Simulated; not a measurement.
# Sr2N4H8, a composed functional: a self-consistent calculation at fixed positions

Program: an electronic-structure code (development build), plane waves with its own PAW datasets. The cell is disordered. It was generated, and needn't be a real material.

## Input

Lengths are in Å, energies in eV and positions fractional. Keys for the starting density, mixing and convergence are left out.

```yaml
crystal:
  lattice:
    - [6.822923, 0.759555, 0.70821]
    - [0.433007, 4.787343, -0.509087]
    - [0.081199, -1.136794, 5.740846]
  atoms:
    - { symbol: Sr, position: [0.398993, 0.849888, 0.611815] }
    - { symbol: Sr, position: [0.951104, 0.733282, 0.271427] }
    - { symbol: "N", position: [0.719685, 0.148455, 0.75952] }
    - { symbol: "N", position: [0.753602, 0.233767, 0.113361] }
    - { symbol: "N", position: [0.765846, 0.375707, 0.526904] }
    - { symbol: "N", position: [0.979485, 0.942664, 0.839171] }
    - { symbol: H, position: [0.782787, 0.614891, 0.820642] }
    - { symbol: H, position: [0.993168, 0.438836, 0.788541] }
    - { symbol: H, position: [0.453014, 0.552844, 0.936125] }
    - { symbol: H, position: [0.400729, 0.274733, 0.407678] }
    - { symbol: H, position: [0.500889, 0.230033, 0.165401] }
    - { symbol: H, position: [0.630123, 0.923719, 0.984315] }
    - { symbol: H, position: [0.060898, 0.31138, 0.493894] }
    - { symbol: H, position: [0.230445, 0.193186, 0.287606] }
kpoints:
  mp_grid: { grid: [3, 4, 3], shift: [0.5, 0.0, 0.5] }
magnetization:
  spin_polarized: false
scf:
  occupations: { method: fermi_dirac }
  lower_state_search: "off"
hamiltonian:
  pseudopotentials: { kind: paw }
  xc: { exchange: { pbe: 0.54, rpbe: 0.46 }, correlation: pbe }
basis:
  ecutwfc: 420
```

## Result

- Free energy: -8742.7812 eV per cell, -624.4844 eV per atom (its zero depends on the PAW datasets)
- Energy extrapolated to zero smearing: -8742.7026 eV per cell
- Valence electrons: 48
- k-points at the start of the run: 19
- Spin: not polarised

Electrons near each atom are the smooth valence density's integral over a sphere (radii in Å: Sr 1.40, N 1.02, H 0.66). The spheres may overlap, only waves up to 11 Å⁻¹ are summed, and the values aren't ionic charges.

| Atom | Electrons |
|---|---|
| Sr 1 | 7.93 |
| Sr 2 | 7.92 |
| N 3 | 4.26 |
| N 4 | 4.28 |
| N 5 | 4.33 |
| N 6 | 4.29 |
| H 7 | 0.46 |
| H 8 | 0.48 |
| H 9 | 0.52 |
| H 10 | 0.56 |
| H 11 | 0.47 |
| H 12 | 0.48 |
| H 13 | 0.50 |
| H 14 | 0.52 |

Long-wave Fourier components of the smooth valence density, as its integral over the cell times exp(-iG·r), in electrons:

| h k l | d, Å | Re | Im |
|---|---|---|---|
| 1 0 0 | 6.695 | 4.38 | 11.6 |
| 0 0 1 | 5.524 | -4.11 | 3.54 |
| 1 0 1 | 4.634 | 3.77 | -1.80 |
| 0 1 0 | 4.501 | 5.41 | 0.63 |
| 0 1 -1 | 4.207 | 2.02 | -8.34 |
| 1 1 0 | 4.198 | 7.58 | 1.40 |
| 1 0 -1 | 3.965 | 2.91 | 8.28 |
| 1 1 -1 | 3.717 | -3.18 | 2.64 |
| 1 -1 1 | 3.426 | -2.14 | -1.53 |
| 1 -1 0 | 3.398 | -8.60 | -4.61 |
| 2 0 0 | 3.348 | 0.48 | 8.47 |
| 2 0 1 | 3.087 | 1.20 | -5.48 |
| 1 1 1 | 3.062 | 8.14 | 11.8 |
| 0 1 1 | 3.046 | 2.20 | 3.44 |

This state isn't known to be the ground state.
